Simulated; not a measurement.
# Ge2Te2Eu2, a composed functional: a self-consistent calculation at fixed positions

Program: an electronic-structure code (development build), plane waves with its own PAW datasets. The cell is a known structure type with other elements put in, at an estimated volume. It was generated, and needn't be a real material.

## Input

Lengths are in Å, energies in eV and positions fractional. Keys for the starting density, mixing and convergence are left out.

```yaml
crystal:
  lattice:
    - [4.18756368, 0.0, 0.0]
    - [0.0, 4.18756368, 0.0]
    - [0.0, 0.0, 9.3142417]
  atoms:
    - { symbol: Ge, position: [0.0, 0.0, 0.0] }
    - { symbol: Ge, position: [0.5, 0.5, 0.0] }
    - { symbol: Te, position: [0.0, 0.5, 0.628] }
    - { symbol: Te, position: [0.5, 0.0, 0.372] }
    - { symbol: Eu, position: [0.0, 0.5, 0.249] }
    - { symbol: Eu, position: [0.5, 0.0, 0.751] }
kpoints:
  mp_grid: { grid: [4, 4, 2], shift: [0.5, 0.5, 0.5] }
magnetization:
  spin_polarized: false
scf:
  occupations: { method: gaussian, width: 0.2647 }
  lower_state_search: "off"
hamiltonian:
  pseudopotentials: { kind: paw }
  xc: { exchange: b88, correlation: pbe }
basis:
  ecutwfc: 420
```

## Result

- Free energy: -40195.0521 eV per cell, -6699.1754 eV per atom (its zero depends on the PAW datasets)
- Energy extrapolated to zero smearing: -40194.1676 eV per cell
- Valence electrons: 94
- k-points at the start of the run: 3
- Spin: not polarised

Electrons near each atom are the smooth valence density's integral over a sphere (radii in Å: Ge 1.40, Te 1.40, Eu 1.40). The spheres may overlap, only waves up to 11 Å⁻¹ are summed, and the values aren't ionic charges.

| Atom | Electrons |
|---|---|
| Ge 1 | 12.73 |
| Ge 2 | 12.73 |
| Te 3 | 14.12 |
| Te 4 | 14.12 |
| Eu 5 | 14.73 |
| Eu 6 | 14.73 |

Long-wave Fourier components of the smooth valence density, as its integral over the cell times exp(-iG·r), in electrons:

| h k l | d, Å | Re | Im |
|---|---|---|---|
| 0 0 1 | 9.314 | 6.08 | 0.00 |
| 0 0 2 | 4.657 | -3.40 | 0.00 |
| 0 1 1 | 3.819 | 0.00 | 6.76 |
| 0 1 -1 | 3.819 | 0.00 | -6.76 |
| 1 0 1 | 3.819 | 0.00 | -6.76 |
| 1 0 -1 | 3.819 | 0.00 | 6.76 |
| 0 1 2 | 3.114 | 0.00 | 19.7 |
| 0 1 -2 | 3.114 | 0.00 | -19.7 |
| 1 0 2 | 3.114 | 0.00 | -19.7 |
| 1 0 -2 | 3.114 | 0.00 | 19.7 |
| 0 0 3 | 3.105 | 33.5 | 0.00 |
| 1 1 0 | 2.961 | -18.3 | 0.00 |
| 1 -1 0 | 2.961 | -18.3 | 0.00 |
| 1 1 1 | 2.822 | 30.7 | 0.00 |

This state isn't known to be the ground state.
